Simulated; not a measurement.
# Ge2O10La2Ta2, r2SCAN: a self-consistent calculation at fixed positions

Program: an electronic-structure code (development build), plane waves with its own PAW datasets. The cell is a known structure type with other elements put in, at an estimated volume. It was generated, and needn't be a real material.

## Input

Lengths are in Å, energies in eV and positions fractional. Keys for the starting density, mixing and convergence are left out.

```yaml
crystal:
  lattice:
    - [3.562528, 4.641087, 0.0]
    - [3.562528, -4.641087, 0.0]
    - [3.237428, 0.0, -6.990416]
  atoms:
    - { symbol: Ge, position: [0.3175, 0.6825, 0.75] }
    - { symbol: Ge, position: [0.6825, 0.3175, 0.25] }
    - { symbol: O, position: [0.3034, 0.893, 0.8873] }
    - { symbol: O, position: [0.107, 0.6966, 0.6127] }
    - { symbol: O, position: [0.6966, 0.107, 0.1127] }
    - { symbol: O, position: [0.893, 0.3034, 0.3873] }
    - { symbol: La, position: [0.3301, 0.6699, 0.25] }
    - { symbol: La, position: [0.6699, 0.3301, 0.75] }
    - { symbol: O, position: [0.0646, 0.9354, 0.25] }
    - { symbol: O, position: [0.9354, 0.0646, 0.75] }
    - { symbol: Ta, position: [0.0, 0.0, 0.0] }
    - { symbol: Ta, position: [0.0, 0.0, 0.5] }
    - { symbol: O, position: [0.6338, 0.7566, 0.5891] }
    - { symbol: O, position: [0.2434, 0.3662, 0.9109] }
    - { symbol: O, position: [0.3662, 0.2434, 0.4109] }
    - { symbol: O, position: [0.7566, 0.6338, 0.0891] }
kpoints:
  mp_grid: { grid: [4, 4, 3], shift: [0.5, 0.5, 0.0] }
magnetization:
  spin_polarized: false
scf:
  occupations: { method: fermi_dirac }
  lower_state_search: "off"
hamiltonian:
  pseudopotentials: { kind: paw }
  xc: r2scan
basis:
  ecutwfc: 500
```

## Result

- Free energy: -46723.6010 eV per cell, -2920.2251 eV per atom (its zero depends on the PAW datasets)
- Energy extrapolated to zero smearing: -46723.4608 eV per cell
- Valence electrons: 136
- k-points at the start of the run: 16
- Spin: not polarised

Electrons near each atom are the smooth valence density's integral over a sphere (radii in Å: Ge 1.40, O 0.95, La 1.40, Ta 1.40). The spheres may overlap, only waves up to 11 Å⁻¹ are summed, and the values aren't ionic charges.

| Atom | Electrons |
|---|---|
| Ge 1 | 14.40 |
| Ge 2 | 14.40 |
| O 3 | 5.78 |
| O 4 | 5.78 |
| O 5 | 5.78 |
| O 6 | 5.78 |
| La 7 | 8.14 |
| La 8 | 8.14 |
| O 9 | 5.80 |
| O 10 | 5.80 |
| Ta 11 | 11.58 |
| Ta 12 | 11.58 |
| O 13 | 5.77 |
| O 14 | 5.77 |
| O 15 | 5.77 |
| O 16 | 5.77 |

Long-wave Fourier components of the smooth valence density, as its integral over the cell times exp(-iG·r), in electrons:

| h k l | d, Å | Re | Im |
|---|---|---|---|
| 0 1 0 | 5.305 | 11.3 | 0.00 |
| 1 0 0 | 5.305 | 11.3 | 0.00 |
| 0 1 1 | 5.171 | -14.3 | 0.00 |
| 1 0 1 | 5.171 | 14.3 | 0.00 |
| 1 -1 0 | 4.641 | 0.93 | 0.00 |
| 1 -1 1 | 3.866 | -14.5 | 0.00 |
| 1 -1 -1 | 3.866 | 14.5 | 0.00 |
| 0 1 -1 | 3.662 | 19.8 | 0.00 |
| 1 0 -1 | 3.662 | -19.8 | 0.00 |
| 0 1 2 | 3.531 | 36.2 | 0.00 |
| 1 0 2 | 3.531 | 36.2 | 0.00 |
| 0 0 2 | 3.495 | -13.8 | 0.00 |
| 1 1 0 | 3.233 | 43.8 | 0.00 |
| 1 1 2 | 3.113 | -22.5 | 0.00 |

This state isn't known to be the ground state.
